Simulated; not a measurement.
# Ho2, a composed functional: a self-consistent calculation at fixed positions

Program: an electronic-structure code (development build), plane waves with its own PAW datasets. The system is an isolated atom, molecule or cluster in a periodic box.

## Input

Lengths are in Å, energies in eV and positions fractional. Keys for the starting density, mixing and convergence are left out.

```yaml
crystal:
  lattice:
    - [15.920561, 0.0, 0.0]
    - [0.0, 13.179745, 0.0]
    - [0.0, 0.0, 11.832895]
  atoms:
    - { symbol: Ho, position: [0.687392, 0.328382, 0.828592] }
    - { symbol: Ho, position: [0.953726, 0.191455, 0.85471] }
kpoints:
  mp_grid: { grid: [1, 1, 1], shift: [0.0, 0.0, 0.0] }
magnetization:
  spin_polarized: false
scf:
  occupations: { method: gaussian, width: 0.07 }
  lower_state_search: "off"
hamiltonian:
  pseudopotentials: { kind: paw }
  xc: { exchange: pbe, correlation: lyp }
basis:
  ecutwfc: 420
```

## Result

- Free energy: -22612.4210 eV per cell, -11306.2105 eV per atom (its zero depends on the PAW datasets)
- Energy extrapolated to zero smearing: -22612.3028 eV per cell
- Valence electrons: 42
- k-points at the start of the run: 1
- Spin: not polarised

Electrons near each atom are the smooth valence density's integral over a sphere (radii in Å: Ho 1.40). The spheres may overlap, only waves up to 11 Å⁻¹ are summed, and the values aren't ionic charges.

| Atom | Electrons |
|---|---|
| Ho 1 | 18.82 |
| Ho 2 | 18.82 |

Long-wave Fourier components of the smooth valence density, as its integral over the cell times exp(-iG·r), in electrons:

| h k l | d, Å | Re | Im |
|---|---|---|---|
| 1 0 0 | 15.921 | 11.8 | 24.8 |
| 0 1 0 | 13.180 | -2.30 | -36.8 |
| 0 0 1 | 11.833 | 21.9 | 33.7 |
| 1 1 0 | 10.152 | 31.9 | -17.7 |
| 1 -1 0 | 10.152 | -11.0 | 4.42 |
| 1 0 1 | 9.497 | -12.5 | 20.4 |
| 1 0 -1 | 9.497 | 28.5 | 3.80 |
| 0 1 1 | 8.805 | 29.5 | -21.9 |
| 0 1 -1 | 8.805 | -29.7 | -16.7 |
| 2 0 0 | 7.960 | 2.49 | -3.06 |
| 1 1 1 | 7.705 | 29.9 | 15.9 |
| 1 1 -1 | 7.705 | 2.55 | -36.2 |
| 1 -1 1 | 7.705 | -6.90 | -4.86 |
| 1 -1 -1 | 7.705 | -2.79 | 14.2 |

This state isn't known to be the ground state.
